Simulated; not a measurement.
# K4P4F2V2, a composed functional: a self-consistent calculation at fixed positions

Program: an electronic-structure code (development build), plane waves with its own PAW datasets. The cell is disordered. It was generated, and needn't be a real material.

## Input

Lengths are in Å, energies in eV and positions fractional. Keys for the starting density, mixing and convergence are left out.

```yaml
crystal:
  lattice:
    - [6.954778, 0.281389, 0.493146]
    - [-1.164909, 6.4218, -0.253875]
    - [0.187996, -0.24873, 6.95923]
  atoms:
    - { symbol: K, position: [0.747819, 0.61044, 0.972449] }
    - { symbol: K, position: [0.753138, 0.222025, 0.56378] }
    - { symbol: K, position: [0.157382, 0.019707, 0.01986] }
    - { symbol: K, position: [0.30234, 0.372741, 0.420921] }
    - { symbol: P, position: [0.500867, 0.866222, 0.772805] }
    - { symbol: P, position: [0.620267, 0.039446, 0.075742] }
    - { symbol: P, position: [0.391369, 0.815505, 0.28316] }
    - { symbol: P, position: [0.109313, 0.411933, 0.829069] }
    - { symbol: F, position: [0.385398, 0.391358, 0.959741] }
    - { symbol: F, position: [0.310561, 0.653805, 0.947352] }
    - { symbol: V, position: [0.10493, 0.79797, 0.579913] }
    - { symbol: V, position: [0.702099, 0.711464, 0.450068] }
kpoints:
  mp_grid: { grid: [3, 3, 3], shift: [0.5, 0.5, 0.0] }
magnetization:
  spin_polarized: false
scf:
  occupations: { method: methfessel_paxton, width: 0.246 }
  lower_state_search: "off"
hamiltonian:
  pseudopotentials: { kind: paw }
  xc: { exchange: r2scan, correlation: pbe }
basis:
  ecutwfc: 500
```

## Result

- Free energy: -16649.9782 eV per cell, -1387.4982 eV per atom (its zero depends on the PAW datasets)
- Energy extrapolated to zero smearing: -16649.9839 eV per cell
- Valence electrons: 96
- k-points at the start of the run: 14
- Spin: not polarised

Electrons near each atom are the smooth valence density's integral over a sphere (radii in Å: K 1.40, P 1.39, F 0.96, V 1.40). The spheres may overlap, only waves up to 11 Å⁻¹ are summed, and the values aren't ionic charges.

| Atom | Electrons |
|---|---|
| K 1 | 7.90 |
| K 2 | 7.85 |
| K 3 | 7.89 |
| K 4 | 7.87 |
| P 5 | 4.23 |
| P 6 | 4.23 |
| P 7 | 4.29 |
| P 8 | 4.11 |
| F 9 | 6.70 |
| F 10 | 6.69 |
| V 11 | 11.52 |
| V 12 | 11.62 |

Long-wave Fourier components of the smooth valence density, as its integral over the cell times exp(-iG·r), in electrons:

| h k l | d, Å | Re | Im |
|---|---|---|---|
| 0 0 1 | 6.919 | -1.59 | 7.41 |
| 1 0 0 | 6.883 | -7.16 | -7.43 |
| 0 1 0 | 6.452 | -5.83 | 18.1 |
| 1 0 1 | 5.104 | -4.51 | -5.25 |
| 1 -1 0 | 5.059 | 8.84 | -0.85 |
| 0 1 -1 | 4.883 | -1.33 | -3.52 |
| 1 0 -1 | 4.682 | -9.16 | -17.9 |
| 0 1 1 | 4.570 | -3.73 | -8.07 |
| 1 1 0 | 4.420 | 2.64 | 1.96 |
| 1 -1 1 | 4.328 | 4.19 | -6.12 |
| 1 -1 -1 | 3.876 | 1.41 | 9.85 |
| 1 1 1 | 3.742 | -2.67 | 0.29 |
| 1 1 -1 | 3.708 | 4.13 | -12.7 |
| 0 0 2 | 3.459 | 35.8 | 6.59 |

This state isn't known to be the ground state.
